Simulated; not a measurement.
# S7KP2Cr, a composed functional: a self-consistent calculation at fixed positions

Program: an electronic-structure code (development build), plane waves with its own PAW datasets. The cell is a crystal's, with a point defect. It was generated, and needn't be a real material.

## Input

Lengths are in Å, energies in eV and positions fractional. Keys for the starting density, mixing and convergence are left out.

```yaml
crystal:
  lattice:
    - [4.265176, 4.676839, 0.082473]
    - [4.253128, -4.666136, -0.033004]
    - [0.839543, -0.074128, -6.121495]
  atoms:
    - { symbol: S, position: [0.530403, 0.505132, 0.001883] }
    - { symbol: K, position: [0.106605, 0.914531, 0.476644] }
    - { symbol: P, position: [0.02811, 0.360667, 0.890515] }
    - { symbol: P, position: [0.65451, 0.967149, 0.092746] }
    - { symbol: S, position: [0.776247, 0.442115, 0.774087] }
    - { symbol: Cr, position: [0.523922, 0.189446, 0.248935] }
    - { symbol: S, position: [0.498075, 0.845747, 0.855891] }
    - { symbol: S, position: [0.092596, 0.476637, 0.194052] }
    - { symbol: S, position: [0.303884, 0.328716, 0.718763] }
    - { symbol: S, position: [0.624585, 0.665882, 0.261216] }
    - { symbol: S, position: [0.98486, 0.026924, 0.03347] }
kpoints:
  mp_grid: { grid: [3, 3, 3], shift: [0.5, 0.5, 0.0] }
magnetization:
  spin_polarized: false
scf:
  occupations: { method: fermi_dirac, width: 0.0329 }
  lower_state_search: "off"
hamiltonian:
  pseudopotentials: { kind: paw }
  xc: { exchange: r2scan, correlation: pbesol }
total_charge: -2
basis:
  ecutwfc: 500
```

## Result

- Free energy: -12797.6034 eV per cell, -1163.4185 eV per atom (its zero depends on the PAW datasets)
- Energy extrapolated to zero smearing: -12797.5874 eV per cell
- Valence electrons: 77
- k-points at the start of the run: 14
- Spin: not polarised

Electrons near each atom are the smooth valence density's integral over a sphere (radii in Å: S 1.32, K 1.40, P 1.39, Cr 1.40). The spheres may overlap, only waves up to 11 Å⁻¹ are summed, and the values aren't ionic charges.

| Atom | Electrons |
|---|---|
| S 1 | 5.87 |
| K 2 | 7.87 |
| P 3 | 5.77 |
| P 4 | 6.02 |
| S 5 | 5.88 |
| Cr 6 | 13.65 |
| S 7 | 5.71 |
| S 8 | 5.43 |
| S 9 | 5.57 |
| S 10 | 5.74 |
| S 11 | 5.68 |

Long-wave Fourier components of the smooth valence density, as its integral over the cell times exp(-iG·r), in electrons:

| h k l | d, Å | Re | Im |
|---|---|---|---|
| 1 0 0 | 6.283 | -10.1 | 2.05 |
| 0 1 0 | 6.247 | 0.90 | -9.18 |
| 0 0 1 | 6.125 | 12.9 | -10.4 |
| 1 -1 0 | 4.670 | 2.21 | -5.56 |
| 0 1 1 | 4.643 | -7.60 | -10.0 |
| 1 0 1 | 4.573 | -1.53 | 15.7 |
| 1 1 0 | 4.223 | -1.74 | 2.74 |
| 1 0 -1 | 4.220 | -8.58 | -1.17 |
| 0 1 -1 | 4.146 | -0.99 | 3.38 |
| 1 -1 -1 | 3.759 | 5.82 | 7.70 |
| 1 1 1 | 3.710 | 9.88 | -0.54 |
| 1 -1 1 | 3.671 | -7.21 | 14.3 |
| 1 1 -1 | 3.283 | -15.5 | -2.57 |
| 2 0 0 | 3.141 | 16.0 | -13.6 |

This state isn't known to be the ground state.
